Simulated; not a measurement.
# Co4Tb4Ge4, PBE: a self-consistent calculation at fixed positions

Program: an electronic-structure code (development build), plane waves with its own PAW datasets. The cell is a known structure type with other elements put in, at an estimated volume. It was generated, and needn't be a real material.

## Input

Lengths are in Å, energies in eV and positions fractional. Keys for the starting density, mixing and convergence are left out.

```yaml
crystal:
  lattice:
    - [8.27783324, 0.0, 0.0]
    - [0.0, 4.13891662, 0.0]
    - [0.0, 0.0, 6.9356954]
  atoms:
    - { symbol: Co, position: [0.0, 0.0, 0.0], spin: 3.0 }
    - { symbol: Co, position: [0.5, 0.0, 0.0], spin: -3.0 }
    - { symbol: Co, position: [0.25, 0.5, 0.0], spin: 3.0 }
    - { symbol: Co, position: [0.75, 0.5, 0.0], spin: -3.0 }
    - { symbol: Tb, position: [0.0, 0.5, 0.33], spin: 6.0 }
    - { symbol: Tb, position: [0.5, 0.5, 0.33], spin: -6.0 }
    - { symbol: Tb, position: [0.25, 0.0, 0.67], spin: 6.0 }
    - { symbol: Tb, position: [0.75, 0.0, 0.67], spin: -6.0 }
    - { symbol: Ge, position: [0.0, 0.5, 0.83], spin: 0.0 }
    - { symbol: Ge, position: [0.5, 0.5, 0.83], spin: 0.0 }
    - { symbol: Ge, position: [0.25, 0.0, 0.17], spin: 0.0 }
    - { symbol: Ge, position: [0.75, 0.0, 0.17], spin: 0.0 }
kpoints:
  mp_grid: { grid: [2, 4, 3], shift: [0.5, 0.0, 0.5] }
magnetization:
  spin_polarized: true
scf:
  occupations: { method: fermi_dirac }
hamiltonian:
  pseudopotentials: { kind: paw }
  xc: pbe
basis:
  ecutwfc: 420
```

## Result

- Free energy: -77466.4836 eV per cell, -6455.5403 eV per atom (its zero depends on the PAW datasets)
- Energy extrapolated to zero smearing: -77466.0068 eV per cell
- Valence electrons: 200
- k-points at the start of the run: 9
- Spin: collinear
- Total spin moment of the cell: about -25.9 μB

Electrons near each atom are the smooth valence density's integral over a sphere (radii in Å: Co 1.39, Tb 1.40, Ge 1.40). The spheres may overlap, only waves up to 11 Å⁻¹ are summed, and the values aren't ionic charges. The spin moments are the program's own, from other spheres that don't overlap.

| Atom | Electrons | Spin moment, μB |
|---|---|---|
| Co 1 | 16.84 | -0.54 |
| Co 2 | 16.84 | -0.54 |
| Co 3 | 16.84 | -0.54 |
| Co 4 | 16.84 | -0.54 |
| Tb 5 | 16.76 | -5.86 |
| Tb 6 | 16.76 | -5.86 |
| Tb 7 | 16.76 | -5.86 |
| Tb 8 | 16.76 | -5.86 |
| Ge 9 | 13.21 | 0.02 |
| Ge 10 | 13.21 | 0.02 |
| Ge 11 | 13.21 | 0.02 |
| Ge 12 | 13.21 | 0.02 |

Long-wave Fourier components of the smooth valence density, as the integral over the cell of the density times exp(-iG·r), in electrons:

| h k l | d, Å | Re | Im |
|---|---|---|---|
| 0 0 1 | 6.936 | 56.3 | 0.00 |
| 0 1 1 | 3.554 | 0.00 | 8.28 |
| 0 1 -1 | 3.554 | 0.00 | -8.28 |
| 2 0 1 | 3.554 | 0.00 | -8.29 |
| 2 0 -1 | 3.554 | 0.00 | 8.29 |
| 0 0 2 | 3.468 | 3.73 | 0.00 |
| 2 1 0 | 2.927 | -33.4 | 0.00 |
| 2 -1 0 | 2.927 | -33.4 | 0.00 |
| 2 1 1 | 2.696 | 50.5 | 0.00 |
| 2 1 -1 | 2.696 | 50.5 | 0.00 |
| 2 -1 1 | 2.696 | 50.5 | 0.00 |
| 2 -1 -1 | 2.696 | 50.5 | 0.00 |
| 0 1 2 | 2.658 | 0.00 | -65.3 |
| 0 1 -2 | 2.658 | 0.00 | 65.3 |

This state isn't known to be the ground state. An open f shell has many self-consistent states, and a run often ends in a higher one.
